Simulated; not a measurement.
# GeBaNbH, a composed functional: a self-consistent calculation at fixed positions

Program: an electronic-structure code (development build), plane waves with its own PAW datasets. The cell is a known structure type with other elements put in, at an estimated volume. It was generated, and needn't be a real material.

## Input

Lengths are in Å, energies in eV and positions fractional. Keys for the starting density, mixing and convergence are left out.

```yaml
crystal:
  lattice:
    - [2.149068, 3.722295, 0.0]
    - [-2.149068, 3.722295, 0.0]
    - [0.0, 0.0, 5.146082]
  atoms:
    - { symbol: Ge, position: [0.3333, 0.3334, 0.4437] }
    - { symbol: Ba, position: [0.0, 0.0, 0.0] }
    - { symbol: Nb, position: [0.6667, 0.6666, 0.5432] }
    - { symbol: H, position: [0.6667, 0.6666, 0.873] }
kpoints:
  mp_grid: { grid: [3, 3, 2], shift: [0, 0, 0] }
magnetization:
  spin_polarized: false
scf:
  occupations: { method: fermi_dirac, width: 0.0121 }
hamiltonian:
  pseudopotentials: { kind: paw }
  xc:
    exchange: pbe
    correlation: pbe
    exx: { coeff: 0.207, omega: 0.273 }
basis:
  ecutwfc: 420
```

## Result

The hybrid ran on the mesh above. Its free energy and density were then corrected to a 5×5×4 mesh, by adding the change that a PBE run showed between the two meshes.

- Free energy: -14818.8030 eV per cell, -3704.7007 eV per atom (its zero depends on the PAW datasets)
- Valence electrons: 38
- k-points at the start of the run: 8
- Spin: not polarised

Electrons near each atom are the smooth valence density's integral over a sphere (radii in Å: Ge 1.40, Ba 1.40, Nb 1.40, H 0.66). The spheres may overlap, only waves up to 11 Å⁻¹ are summed, and the values aren't ionic charges.

| Atom | Electrons |
|---|---|
| Ge 1 | 13.28 |
| Ba 2 | 7.44 |
| Nb 3 | 11.52 |
| H 4 | 0.75 |

Long-wave Fourier components of the smooth valence density, as its integral over the cell times exp(-iG·r), in electrons:

| h k l | d, Å | Re | Im |
|---|---|---|---|
| 0 0 1 | 5.146 | -14.0 | -0.82 |
| 1 0 0 | 3.722 | -5.18 | -1.50 |
| 1 1 0 | 3.722 | -5.18 | 1.50 |
| 0 1 0 | 3.722 | -5.20 | -1.50 |
| 1 0 1 | 3.016 | 6.05 | 3.21 |
| 1 0 -1 | 3.016 | 16.0 | 2.26 |
| 1 1 1 | 3.016 | 16.0 | -2.26 |
| 1 1 -1 | 3.016 | 6.05 | -3.21 |
| 0 1 1 | 3.016 | 6.06 | 3.21 |
| 0 1 -1 | 3.016 | 16.0 | 2.26 |
| 0 0 2 | 2.573 | 13.9 | 3.64 |
| 2 1 0 | 2.149 | 13.8 | 0.00 |
| 1 -1 0 | 2.149 | 13.8 | 0.00 |
| 1 2 0 | 2.149 | 13.8 | 0.00 |

This state isn't known to be the ground state.
